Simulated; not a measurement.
# Lu2K2S4, PBE: a self-consistent calculation at fixed positions

Program: an electronic-structure code (development build), plane waves with its own PAW datasets. The cell is strained, with displaced atoms. It was generated, and needn't be a real material.

## Input

Lengths are in Å, energies in eV and positions fractional. Keys for the starting density, mixing and convergence are left out.

```yaml
crystal:
  lattice:
    - [5.938009, 3.35694, 0.022482]
    - [-2.007424, 3.405589, -0.05992]
    - [-1.917318, 1.059486, 7.421412]
  atoms:
    - { symbol: Lu, position: [0.227554, 0.257674, 0.501145] }
    - { symbol: Lu, position: [0.725955, 0.743614, 0.480144] }
    - { symbol: K, position: [0.966809, 0.033442, 0.01749] }
    - { symbol: K, position: [0.541424, 0.44407, 0.999213] }
    - { symbol: S, position: [0.123481, 0.622297, 0.694288] }
    - { symbol: S, position: [0.643979, 0.067356, 0.712604] }
    - { symbol: S, position: [0.403878, 0.812797, 0.331965] }
    - { symbol: S, position: [0.839659, 0.333998, 0.296819] }
kpoints:
  mp_grid: { grid: [3, 5, 3], shift: [0.0, 0.0, 0.5] }
magnetization:
  spin_polarized: false
scf:
  occupations: { method: fermi_dirac }
  lower_state_search: "off"
hamiltonian:
  pseudopotentials: { kind: paw }
  xc: pbe
basis:
  ecutwfc: 420
```

## Result

- Free energy: -36161.9180 eV per cell, -4520.2398 eV per atom (its zero depends on the PAW datasets)
- Energy extrapolated to zero smearing: -36161.9180 eV per cell
- Valence electrons: 92
- k-points at the start of the run: 23
- Spin: not polarised

Electrons near each atom are the smooth valence density's integral over a sphere (radii in Å: Lu 1.40, K 1.40, S 1.32). The spheres may overlap, only waves up to 11 Å⁻¹ are summed, and the values aren't ionic charges.

| Atom | Electrons |
|---|---|
| Lu 1 | 22.83 |
| Lu 2 | 23.08 |
| K 3 | 7.87 |
| K 4 | 7.89 |
| S 5 | 5.41 |
| S 6 | 5.38 |
| S 7 | 5.54 |
| S 8 | 5.49 |

Long-wave Fourier components of the smooth valence density, as its integral over the cell times exp(-iG·r), in electrons:

| h k l | d, Å | Re | Im |
|---|---|---|---|
| 0 0 1 | 7.452 | -37.5 | -2.96 |
| 1 0 0 | 6.748 | -1.20 | 5.55 |
| 1 0 -1 | 5.407 | -3.02 | 3.01 |
| 1 0 1 | 4.676 | 4.67 | 4.58 |
| 0 1 0 | 3.848 | -1.19 | -1.99 |
| 0 1 1 | 3.791 | 3.26 | -3.79 |
| 0 0 2 | 3.726 | 38.3 | 4.38 |
| 1 0 -2 | 3.482 | 4.63 | 4.11 |
| 1 -1 -1 | 3.391 | -22.8 | -4.69 |
| 2 0 0 | 3.374 | -26.0 | -11.5 |
| 1 1 0 | 3.365 | -23.6 | -4.34 |
| 1 -1 0 | 3.320 | 33.5 | 7.91 |
| 2 0 -1 | 3.256 | 33.3 | 8.21 |
| 1 1 1 | 3.226 | 34.1 | 4.81 |

This state isn't known to be the ground state.
